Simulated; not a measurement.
# B2Rh6Ho2, PBE: a self-consistent calculation at fixed positions

Program: an electronic-structure code (development build), plane waves with its own PAW datasets. The cell is strained, with displaced atoms. It was generated, and needn't be a real material.

## Input

Lengths are in Å, energies in eV and positions fractional. Keys for the starting density, mixing and convergence are left out.

```yaml
crystal:
  lattice:
    - [8.604739, 0.014528, -0.004476]
    - [0.007264, 4.291732, -0.013948]
    - [-0.002238, -0.013948, 4.208738]
  atoms:
    - { symbol: B, position: [0.232999, 0.537996, 0.516995] }
    - { symbol: B, position: [0.762654, 0.537807, 0.529634] }
    - { symbol: Rh, position: [0.993324, 0.508325, 0.470804] }
    - { symbol: Rh, position: [0.507808, 0.543652, 0.512981] }
    - { symbol: Rh, position: [0.230632, 0.986314, 0.502654] }
    - { symbol: Rh, position: [0.786182, 0.993747, 0.502275] }
    - { symbol: Rh, position: [0.243478, 0.532785, 0.978988] }
    - { symbol: Rh, position: [0.745032, 0.513595, 0.00359] }
    - { symbol: Ho, position: [0.99092, 0.005142, 0.961795] }
    - { symbol: Ho, position: [0.483797, 0.99992, 0.041377] }
kpoints:
  mp_grid: { grid: [2, 4, 4], shift: [0.0, 0.0, 0.5] }
magnetization:
  spin_polarized: false
scf:
  occupations: { method: fermi_dirac }
  lower_state_search: "off"
hamiltonian:
  pseudopotentials: { kind: paw }
  xc: pbe
basis:
  ecutwfc: 420
```

## Result

- Free energy: -61367.7929 eV per cell, -6136.7793 eV per atom (its zero depends on the PAW datasets)
- Energy extrapolated to zero smearing: -61366.9436 eV per cell
- Valence electrons: 150
- k-points at the start of the run: 16
- Spin: not polarised

Electrons near each atom are the smooth valence density's integral over a sphere (radii in Å: B 1.15, Rh 1.40, Ho 1.40). The spheres may overlap, only waves up to 11 Å⁻¹ are summed, and the values aren't ionic charges.

| Atom | Electrons |
|---|---|
| B 1 | 3.41 |
| B 2 | 3.44 |
| Rh 3 | 16.53 |
| Rh 4 | 16.21 |
| Rh 5 | 16.43 |
| Rh 6 | 16.44 |
| Rh 7 | 16.42 |
| Rh 8 | 16.37 |
| Ho 9 | 19.11 |
| Ho 10 | 18.96 |

Long-wave Fourier components of the smooth valence density, as its integral over the cell times exp(-iG·r), in electrons:

| h k l | d, Å | Re | Im |
|---|---|---|---|
| 1 0 0 | 8.605 | 6.30 | 0.30 |
| 2 0 0 | 4.302 | 3.45 | 5.66 |
| 0 1 0 | 4.292 | 2.99 | 10.4 |
| 0 0 1 | 4.209 | 1.32 | 0.84 |
| 1 1 0 | 3.846 | 5.56 | -5.18 |
| 1 -1 0 | 3.835 | 1.64 | 0.63 |
| 1 0 -1 | 3.782 | -5.54 | -6.01 |
| 1 0 1 | 3.779 | -3.01 | 3.09 |
| 2 1 0 | 3.044 | 10.1 | 6.17 |
| 2 -1 0 | 3.033 | 8.94 | 10.3 |
| 0 1 -1 | 3.015 | 7.60 | -2.43 |
| 2 0 -1 | 3.010 | 5.46 | 3.97 |
| 2 0 1 | 3.007 | 6.76 | -2.49 |
| 0 1 1 | 2.995 | 6.73 | -3.21 |

This state isn't known to be the ground state.
